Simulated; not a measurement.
# La2Os2As2O2, r2SCAN: a self-consistent calculation at fixed positions

Program: an electronic-structure code (development build), plane waves with its own PAW datasets. The cell is a known structure type with other elements put in, then strained and with its atoms displaced. It was generated, and needn't be a real material.

## Input

Lengths are in Å, energies in eV and positions fractional. Keys for the starting density, mixing and convergence are left out.

```yaml
crystal:
  lattice:
    - [4.033141, 0.02343, 0.005069]
    - [0.02343, 3.983948, -0.039662]
    - [0.010979, -0.085911, 9.008852]
  atoms:
    - { symbol: La, position: [0.248461, 0.246092, 0.142261] }
    - { symbol: La, position: [0.759777, 0.760711, 0.860577] }
    - { symbol: Os, position: [0.756605, 0.242945, 0.49622] }
    - { symbol: Os, position: [0.237565, 0.748715, 0.506091] }
    - { symbol: As, position: [0.250252, 0.247226, 0.653331] }
    - { symbol: As, position: [0.751223, 0.746633, 0.350065] }
    - { symbol: O, position: [0.752704, 0.245596, 0.002821] }
    - { symbol: O, position: [0.250211, 0.755776, 0.995557] }
kpoints:
  mp_grid: { grid: [5, 5, 2], shift: [0.0, 0.0, 0.0] }
magnetization:
  spin_polarized: false
scf:
  occupations: { method: gaussian, width: 0.2308 }
  lower_state_search: "off"
hamiltonian:
  pseudopotentials: { kind: paw }
  xc: r2scan
basis:
  ecutwfc: 500
```

## Result

- Free energy: -46200.5569 eV per cell, -5775.0696 eV per atom (its zero depends on the PAW datasets)
- Energy extrapolated to zero smearing: -46200.5250 eV per cell
- Valence electrons: 96
- k-points at the start of the run: 26
- Spin: not polarised

Electrons near each atom are the smooth valence density's integral over a sphere (radii in Å: La 1.40, Os 1.40, As 1.40, O 0.95). The spheres may overlap, only waves up to 11 Å⁻¹ are summed, and the values aren't ionic charges.

| Atom | Electrons |
|---|---|
| La 1 | 8.24 |
| La 2 | 8.27 |
| Os 3 | 15.17 |
| Os 4 | 15.17 |
| As 5 | 14.69 |
| As 6 | 14.71 |
| O 7 | 5.75 |
| O 8 | 5.75 |

Long-wave Fourier components of the smooth valence density, as its integral over the cell times exp(-iG·r), in electrons:

| h k l | d, Å | Re | Im |
|---|---|---|---|
| 0 0 1 | 9.008 | -22.5 | 0.35 |
| 0 0 2 | 4.504 | 24.7 | -0.01 |
| 1 0 0 | 4.033 | 1.98 | 0.02 |
| 0 1 0 | 3.983 | 1.25 | 0.01 |
| 1 0 1 | 3.684 | 10.0 | 0.00 |
| 1 0 -1 | 3.677 | -12.1 | -0.31 |
| 0 1 -1 | 3.670 | -8.95 | -0.66 |
| 0 1 1 | 3.617 | 9.50 | 0.39 |
| 0 1 -2 | 3.013 | 26.8 | 0.70 |
| 1 0 2 | 3.008 | -26.5 | 0.83 |
| 0 0 3 | 3.002 | 3.33 | 0.10 |
| 1 0 -2 | 3.001 | 28.7 | 0.33 |
| 0 1 2 | 2.955 | -25.1 | 0.35 |
| 1 1 0 | 2.851 | -0.72 | 0.72 |

This state isn't known to be the ground state.
